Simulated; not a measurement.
# SbIrMn, r2SCANh: a self-consistent calculation at fixed positions

Program: an electronic-structure code (development build), plane waves with its own PAW datasets. The cell is a known structure type with other elements put in, at an estimated volume. It was generated, and needn't be a real material.

## Input

Lengths are in Å, energies in eV and positions fractional. Keys for the starting density, mixing and convergence are left out.

```yaml
crystal:
  lattice:
    - [0.0, 3.047225, 3.047225]
    - [3.047225, 0.0, 3.047225]
    - [3.047225, 3.047225, 0.0]
  atoms:
    - { symbol: Sb, position: [0.0, 0.0, 0.0] }
    - { symbol: Ir, position: [0.25, 0.25, 0.25] }
    - { symbol: Mn, position: [0.5, 0.5, 0.5] }
kpoints:
  mp_grid: { grid: [3, 3, 3], shift: [0, 0, 0] }
magnetization:
  spin_polarized: false
scf:
  occupations: { method: gaussian, width: 0.0274 }
hamiltonian:
  pseudopotentials: { kind: paw }
  xc: r2scanh
basis:
  ecutwfc: 500
```

## Result

The hybrid ran on the mesh above. Its free energy and density were then corrected to a 5×5×5 mesh, by adding the change that an r2SCAN run showed between the two meshes.

- Free energy: -22347.5383 eV per cell, -7449.1794 eV per atom (its zero depends on the PAW datasets)
- Valence electrons: 47
- k-points at the start of the run: 4
- Spin: not polarised

Electrons near each atom are the smooth valence density's integral over a sphere (radii in Å: Sb 1.40, Ir 1.40, Mn 1.40). The spheres may overlap, only waves up to 11 Å⁻¹ are summed, and the values aren't ionic charges.

| Atom | Electrons |
|---|---|
| Sb 1 | 13.25 |
| Ir 2 | 16.25 |
| Mn 3 | 14.37 |

Long-wave Fourier components of the smooth valence density, as its integral over the cell times exp(-iG·r), in electrons:

| h k l | d, Å | Re | Im |
|---|---|---|---|
| 0 0 1 | 3.519 | -1.38 | -11.5 |
| 0 1 0 | 3.519 | -1.38 | -11.5 |
| 1 0 0 | 3.519 | -1.38 | -11.5 |
| 1 1 1 | 3.519 | -1.38 | 11.5 |
| 0 1 1 | 3.047 | 9.31 | 0.00 |
| 1 0 1 | 3.047 | 9.31 | 0.00 |
| 1 1 0 | 3.047 | 9.31 | 0.00 |
| 0 1 -1 | 2.155 | 20.8 | 0.00 |
| 1 0 -1 | 2.155 | 20.8 | 0.00 |
| 1 1 2 | 2.155 | 20.8 | 0.00 |
| 1 2 1 | 2.155 | 20.8 | 0.00 |
| 1 -1 0 | 2.155 | 20.8 | 0.00 |
| 2 1 1 | 2.155 | 20.8 | 0.00 |
| 0 1 2 | 1.837 | -1.59 | 4.66 |

This state isn't known to be the ground state.
